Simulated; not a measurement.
# F3ICa, Hartree-Fock: a self-consistent calculation at fixed positions

Program: an electronic-structure code (development build), plane waves with its own PAW datasets. The cell is a known structure type with other elements put in, then strained and with its atoms displaced. It was generated, and needn't be a real material.

## Input

Lengths are in Å, energies in eV and positions fractional. Keys for the starting density, mixing and convergence are left out.

```yaml
crystal:
  lattice:
    - [4.526519, -0.004245, 0.001223]
    - [-0.004245, 4.557726, -0.004558]
    - [0.001223, -0.004558, 4.537815]
  atoms:
    - { symbol: F, position: [0.038425, 0.488276, 0.450733] }
    - { symbol: F, position: [0.497769, 0.979603, 0.495952] }
    - { symbol: F, position: [0.497522, 0.41235, 0.987834] }
    - { symbol: I, position: [0.020361, 0.975241, 0.991199] }
    - { symbol: Ca, position: [0.525629, 0.52695, 0.529283] }
kpoints:
  mp_grid: { grid: [2, 2, 2], shift: [0, 0, 0] }
magnetization:
  spin_polarized: false
scf:
  occupations: { method: methfessel_paxton, width: 0.2338 }
hamiltonian:
  pseudopotentials: { kind: paw }
  xc: hf
basis:
  ecutwfc: 420
```

## Result

The hybrid ran on the mesh above. Its free energy and density were then corrected to a 4×4×4 mesh, by adding the change that a PBE run showed between the two meshes.

- Free energy: -11649.5958 eV per cell, -2329.9192 eV per atom (its zero depends on the PAW datasets)
- Valence electrons: 48
- k-points at the start of the run: 8
- Spin: not polarised

Electrons near each atom are the smooth valence density's integral over a sphere (radii in Å: F 0.96, I 1.40, Ca 1.40). The spheres may overlap, only waves up to 11 Å⁻¹ are summed, and the values aren't ionic charges.

| Atom | Electrons |
|---|---|
| F 1 | 6.83 |
| F 2 | 6.84 |
| F 3 | 6.82 |
| I 4 | 14.57 |
| Ca 5 | 8.54 |

Long-wave Fourier components of the smooth valence density, as its integral over the cell times exp(-iG·r), in electrons:

| h k l | d, Å | Re | Im |
|---|---|---|---|
| 0 1 0 | 4.558 | 0.01 | 0.15 |
| 0 0 1 | 4.538 | -0.59 | 0.37 |
| 1 0 0 | 4.527 | -1.12 | -2.27 |
| 0 1 -1 | 3.219 | 11.4 | -3.47 |
| 1 -1 0 | 3.215 | 9.28 | -3.31 |
| 0 1 1 | 3.212 | 10.4 | -2.07 |
| 1 1 0 | 3.209 | 9.87 | 1.72 |
| 1 0 1 | 3.206 | 9.85 | -3.48 |
| 1 0 -1 | 3.204 | 11.5 | 1.52 |
| 1 -1 1 | 2.625 | 18.5 | -3.85 |
| 1 1 -1 | 2.621 | 19.1 | 1.18 |
| 1 -1 -1 | 2.621 | 16.7 | -10.5 |
| 1 1 1 | 2.619 | 18.6 | 7.90 |
| 0 2 0 | 2.279 | 22.6 | 6.96 |

A later search on this cell and these settings reached a lower state, so the state above isn't the ground state.
